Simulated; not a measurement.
# Mn3Sb, r2SCAN: a self-consistent calculation at fixed positions

Program: an electronic-structure code (development build), plane waves with its own PAW datasets. The cell matches entry 1532387 of the Crystallography Open Database, at 1.025 times its volume per atom.

## Input

Lengths are in Å, energies in eV and positions fractional. Keys for the starting density, mixing and convergence are left out.

```yaml
crystal:
  lattice:
    - [4.034772, 0.0, 0.0]
    - [0.0, 4.034772, 0.0]
    - [0.0, 0.0, 4.034772]
  atoms:
    - { symbol: Mn, position: [0.0, 0.5, 0.5] }
    - { symbol: Mn, position: [0.5, 0.0, 0.5] }
    - { symbol: Mn, position: [0.5, 0.5, 0.0] }
    - { symbol: Sb, position: [0.0, 0.0, 0.0] }
kpoints:
  mp_grid: { grid: [5, 5, 5], shift: [0.0, 0.0, 0.0] }
magnetization:
  spin_polarized: false
scf:
  occupations: { method: tetrahedron }
  lower_state_search: "off"
hamiltonian:
  pseudopotentials: { kind: paw }
  xc: r2scan
basis:
  ecutwfc: 500
```

## Result

- Free energy: -18205.9369 eV per cell, -4551.4842 eV per atom (its zero depends on the PAW datasets)
- Valence electrons: 60
- k-points at the start of the run: 10
- Spin: not polarised

Electrons near each atom are the smooth valence density's integral over a sphere (radii in Å: Mn 1.40, Sb 1.40). The spheres may overlap, only waves up to 11 Å⁻¹ are summed, and the values aren't ionic charges.

| Atom | Electrons |
|---|---|
| Mn 1 | 14.28 |
| Mn 2 | 14.28 |
| Mn 3 | 14.28 |
| Sb 4 | 13.19 |

Long-wave Fourier components of the smooth valence density, as its integral over the cell times exp(-iG·r), in electrons:

| h k l | d, Å | Re | Im |
|---|---|---|---|
| 0 0 1 | 4.035 | -1.28 | 0.00 |
| 0 1 0 | 4.035 | -1.28 | 0.00 |
| 1 0 0 | 4.035 | -1.28 | 0.00 |
| 0 1 1 | 2.853 | -1.53 | 0.00 |
| 0 1 -1 | 2.853 | -1.53 | 0.00 |
| 1 0 1 | 2.853 | -1.53 | 0.00 |
| 1 0 -1 | 2.853 | -1.53 | 0.00 |
| 1 1 0 | 2.853 | -1.53 | 0.00 |
| 1 -1 0 | 2.853 | -1.53 | 0.00 |
| 1 1 1 | 2.329 | 32.7 | 0.00 |
| 1 1 -1 | 2.329 | 32.7 | 0.00 |
| 1 -1 1 | 2.329 | 32.7 | 0.00 |
| 1 -1 -1 | 2.329 | 32.7 | 0.00 |
| 0 0 2 | 2.017 | 28.5 | 0.00 |

This state isn't known to be the ground state.
